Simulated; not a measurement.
# Sr4Fe2F2O6, r2SCAN: a self-consistent calculation at fixed positions

Program: an electronic-structure code (development build), plane waves with its own PAW datasets. The cell is strained, with displaced atoms. It was generated, and needn't be a real material.

## Input

Lengths are in Å, energies in eV and positions fractional. Keys for the starting density, mixing and convergence are left out.

```yaml
crystal:
  lattice:
    - [3.837225, 0.058415, 0.013567]
    - [0.058415, 3.888006, -0.014316]
    - [0.046228, -0.048781, 13.107416]
  atoms:
    - { symbol: Sr, position: [0.215464, 0.275381, 0.124583] }
    - { symbol: Sr, position: [0.785712, 0.777733, 0.870514] }
    - { symbol: Sr, position: [0.26219, 0.290661, 0.396532] }
    - { symbol: Sr, position: [0.712914, 0.759975, 0.594052] }
    - { symbol: Fe, position: [0.770479, 0.733195, 0.274739] }
    - { symbol: Fe, position: [0.2185, 0.262899, 0.729632] }
    - { symbol: F, position: [0.737878, 0.726816, 0.073812] }
    - { symbol: F, position: [0.22922, 0.281696, 0.928146] }
    - { symbol: O, position: [0.303266, 0.705825, 0.252443] }
    - { symbol: O, position: [0.704848, 0.25626, 0.269191] }
    - { symbol: O, position: [0.764632, 0.292543, 0.759798] }
    - { symbol: O, position: [0.301673, 0.743098, 0.746642] }
    - { symbol: O, position: [0.687706, 0.788938, 0.417184] }
    - { symbol: O, position: [0.309536, 0.216308, 0.579735] }
kpoints:
  mp_grid: { grid: [5, 5, 2], shift: [0.0, 0.0, 0.0] }
magnetization:
  spin_polarized: false
scf:
  occupations: { method: fermi_dirac }
  lower_state_search: "off"
hamiltonian:
  pseudopotentials: { kind: paw }
  xc: r2scan
basis:
  ecutwfc: 500
```

## Result

- Free energy: -28236.3878 eV per cell, -2016.8848 eV per atom (its zero depends on the PAW datasets)
- Energy extrapolated to zero smearing: -28236.2131 eV per cell
- Valence electrons: 122
- k-points at the start of the run: 26
- Spin: not polarised

Electrons near each atom are the smooth valence density's integral over a sphere (radii in Å: Sr 1.40, Fe 1.40, F 0.96, O 0.95). The spheres may overlap, only waves up to 11 Å⁻¹ are summed, and the values aren't ionic charges.

| Atom | Electrons |
|---|---|
| Sr 1 | 8.05 |
| Sr 2 | 8.12 |
| Sr 3 | 8.17 |
| Sr 4 | 8.15 |
| Fe 5 | 16.54 |
| Fe 6 | 16.37 |
| F 7 | 6.71 |
| F 8 | 6.71 |
| O 9 | 5.75 |
| O 10 | 5.73 |
| O 11 | 5.75 |
| O 12 | 5.71 |
| O 13 | 5.69 |
| O 14 | 5.66 |

Long-wave Fourier components of the smooth valence density, as its integral over the cell times exp(-iG·r), in electrons:

| h k l | d, Å | Re | Im |
|---|---|---|---|
| 0 0 1 | 13.107 | -5.20 | -0.33 |
| 0 0 2 | 6.553 | -31.9 | 3.17 |
| 0 0 3 | 4.369 | 8.64 | -0.81 |
| 0 1 0 | 3.887 | -6.40 | 0.14 |
| 1 0 0 | 3.836 | -2.92 | 0.29 |
| 0 1 -1 | 3.734 | -22.3 | -3.15 |
| 0 1 1 | 3.719 | 16.9 | 2.03 |
| 1 0 1 | 3.689 | 25.9 | 2.41 |
| 1 0 -1 | 3.674 | -12.9 | -3.55 |
| 0 1 -2 | 3.354 | 9.19 | 0.39 |
| 0 1 2 | 3.332 | 0.30 | -0.20 |
| 1 0 2 | 3.321 | -9.39 | 1.16 |
| 1 0 -2 | 3.300 | 5.25 | -1.37 |
| 0 0 4 | 3.277 | 12.7 | -6.02 |

This state isn't known to be the ground state.
